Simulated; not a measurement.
# Be15AlB8, a composed functional: a self-consistent calculation at fixed positions

Program: an electronic-structure code (development build), plane waves with its own PAW datasets. The cell is a crystal's, with a point defect. It was generated, and needn't be a real material.

## Input

Lengths are in Å, energies in eV and positions fractional. Keys for the starting density, mixing and convergence are left out.

```yaml
crystal:
  lattice:
    - [-4.504372, 2.387203, 2.280641]
    - [2.340454, -2.488271, 4.838886]
    - [4.494448, 4.766401, -0.011842]
  atoms:
    - { symbol: Be, position: [0.164508, 0.217994, 0.276437] }
    - { symbol: Be, position: [0.104869, 0.164941, 0.744875] }
    - { symbol: Be, position: [0.127256, 0.679433, 0.996238] }
    - { symbol: Be, position: [0.175356, 0.726235, 0.52908] }
    - { symbol: Be, position: [0.631849, 0.991215, 0.462314] }
    - { symbol: Be, position: [0.654088, 0.986281, 0.885846] }
    - { symbol: Be, position: [0.636506, 0.398001, 0.65853] }
    - { symbol: Be, position: [0.648911, 0.45761, 0.146321] }
    - { symbol: Be, position: [0.405385, 0.566503, 0.851913] }
    - { symbol: Be, position: [0.337748, 0.563638, 0.329855] }
    - { symbol: Be, position: [0.341537, 0.10587, 0.089054] }
    - { symbol: Be, position: [0.395214, 0.001924, 0.594677] }
    - { symbol: Al, position: [0.912112, 0.300438, 0.47248] }
    - { symbol: Be, position: [0.933909, 0.329344, 0.977764] }
    - { symbol: Be, position: [0.880041, 0.846821, 0.234547] }
    - { symbol: Be, position: [0.858153, 0.850755, 0.712717] }
    - { symbol: B, position: [0.016084, 0.012188, 0.036041] }
    - { symbol: B, position: [0.982803, 0.963999, 0.520215] }
    - { symbol: B, position: [0.97174, 0.497018, 0.760875] }
    - { symbol: B, position: [0.025171, 0.519668, 0.250996] }
    - { symbol: B, position: [0.519795, 0.757193, 0.11139] }
    - { symbol: B, position: [0.540311, 0.733527, 0.640839] }
    - { symbol: B, position: [0.497271, 0.226968, 0.373013] }
    - { symbol: B, position: [0.498807, 0.237139, 0.888193] }
kpoints:
  mp_grid: { grid: [4, 3, 3], shift: [0.5, 0.5, 0.0] }
magnetization:
  spin_polarized: false
scf:
  occupations: { method: gaussian, width: 0.0156 }
  lower_state_search: "off"
hamiltonian:
  pseudopotentials: { kind: paw }
  xc: { exchange: { pbe: 0.11, b88: 0.89 }, correlation: pbesol }
basis:
  ecutwfc: 420
```

## Result

- Free energy: -3192.8861 eV per cell, -133.0369 eV per atom (its zero depends on the PAW datasets)
- Energy extrapolated to zero smearing: -3192.8854 eV per cell
- Valence electrons: 57
- k-points at the start of the run: 18
- Spin: not polarised

Electrons near each atom are the smooth valence density's integral over a sphere (radii in Å: Be 1.31, Al 1.40, B 1.15). The spheres may overlap, only waves up to 11 Å⁻¹ are summed, and the values aren't ionic charges.

| Atom | Electrons |
|---|---|
| Be 1 | 2.81 |
| Be 2 | 2.54 |
| Be 3 | 2.42 |
| Be 4 | 2.53 |
| Be 5 | 2.87 |
| Be 6 | 2.52 |
| Be 7 | 2.46 |
| Be 8 | 2.26 |
| Be 9 | 2.31 |
| Be 10 | 2.48 |
| Be 11 | 2.71 |
| Be 12 | 2.66 |
| Al 13 | 2.97 |
| Be 14 | 2.55 |
| Be 15 | 2.42 |
| Be 16 | 2.92 |
| B 17 | 3.10 |
| B 18 | 3.34 |
| B 19 | 3.12 |
| B 20 | 3.19 |
| B 21 | 2.77 |
| B 22 | 3.11 |
| B 23 | 3.16 |
| B 24 | 2.98 |

Long-wave Fourier components of the smooth valence density, as its integral over the cell times exp(-iG·r), in electrons:

| h k l | d, Å | Re | Im |
|---|---|---|---|
| 0 0 1 | 6.335 | -0.46 | 0.71 |
| 0 1 0 | 5.824 | 1.28 | -0.87 |
| 1 0 0 | 5.330 | 1.02 | 0.55 |
| 1 0 -1 | 4.706 | 1.97 | 0.05 |
| 0 1 -1 | 4.468 | -0.62 | -1.15 |
| 1 -1 0 | 4.337 | -0.06 | 0.55 |
| 0 1 1 | 4.127 | -2.05 | -0.03 |
| 1 -1 -1 | 3.851 | 1.05 | 0.12 |
| 1 0 1 | 3.649 | -1.90 | -1.28 |
| 1 1 0 | 3.622 | -0.71 | 0.69 |
| 1 1 -1 | 3.495 | -1.62 | -1.47 |
| 1 -1 1 | 3.357 | 0.22 | -0.45 |
| 0 0 2 | 3.167 | 0.26 | -1.21 |
| 1 0 -2 | 3.087 | -1.25 | 0.51 |

This state isn't known to be the ground state.
